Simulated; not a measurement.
# LuBi2ReO4, PBE: a self-consistent calculation at fixed positions

Program: an electronic-structure code (development build), plane waves with its own PAW datasets. The cell is a known structure type with other elements put in, then strained and with its atoms displaced. It was generated, and needn't be a real material.

## Input

Lengths are in Å, energies in eV and positions fractional. Keys for the starting density, mixing and convergence are left out.

```yaml
crystal:
  lattice:
    - [3.753021, 0.018727, -0.002969]
    - [0.018727, 3.826301, 0.036975]
    - [-0.00704, 0.087692, 8.942516]
  atoms:
    - { symbol: Lu, position: [0.993918, 0.024003, 0.003542] }
    - { symbol: Bi, position: [0.503803, 0.497092, 0.75031] }
    - { symbol: Bi, position: [0.459499, 0.514343, 0.255659] }
    - { symbol: Re, position: [0.984584, 0.004938, 0.498324] }
    - { symbol: O, position: [0.451158, 0.01216, 0.860086] }
    - { symbol: O, position: [0.000418, 0.487933, 0.869091] }
    - { symbol: O, position: [0.514961, 0.91184, 0.144577] }
    - { symbol: O, position: [0.997961, 0.531684, 0.141323] }
kpoints:
  mp_grid: { grid: [5, 5, 2], shift: [0.5, 0.0, 0.0] }
magnetization:
  spin_polarized: false
scf:
  occupations: { method: fermi_dirac }
  lower_state_search: "off"
hamiltonian:
  pseudopotentials: { kind: paw }
  xc: pbe
basis:
  ecutwfc: 420
```

## Result

- Free energy: -52657.1459 eV per cell, -6582.1432 eV per atom (its zero depends on the PAW datasets)
- Energy extrapolated to zero smearing: -52656.9920 eV per cell
- Valence electrons: 94
- k-points at the start of the run: 26
- Spin: not polarised

Electrons near each atom are the smooth valence density's integral over a sphere (radii in Å: Lu 1.40, Bi 1.40, Re 1.40, O 0.95). The spheres may overlap, only waves up to 11 Å⁻¹ are summed, and the values aren't ionic charges.

| Atom | Electrons |
|---|---|
| Lu 1 | 23.25 |
| Bi 2 | 12.92 |
| Bi 3 | 13.35 |
| Re 4 | 13.06 |
| O 5 | 5.79 |
| O 6 | 5.80 |
| O 7 | 5.91 |
| O 8 | 5.82 |

Long-wave Fourier components of the smooth valence density, as its integral over the cell times exp(-iG·r), in electrons:

| h k l | d, Å | Re | Im |
|---|---|---|---|
| 0 0 1 | 8.941 | 24.2 | -1.02 |
| 0 0 2 | 4.471 | 6.49 | 0.30 |
| 0 1 0 | 3.826 | 9.36 | 0.37 |
| 1 0 0 | 3.753 | 10.7 | -1.48 |
| 0 1 1 | 3.542 | 13.0 | -0.74 |
| 0 1 -1 | 3.493 | 4.55 | -0.88 |
| 1 0 -1 | 3.463 | 11.0 | 0.02 |
| 1 0 1 | 3.458 | 9.26 | -1.48 |
| 0 0 3 | 2.980 | -5.53 | -0.36 |
| 0 1 2 | 2.935 | 43.3 | -4.55 |
| 0 1 -2 | 2.879 | 35.2 | -3.23 |
| 1 0 -2 | 2.877 | 38.0 | 4.13 |
| 1 0 2 | 2.872 | 41.8 | 2.27 |
| 1 1 0 | 2.692 | 20.8 | -2.60 |

This state isn't known to be the ground state.
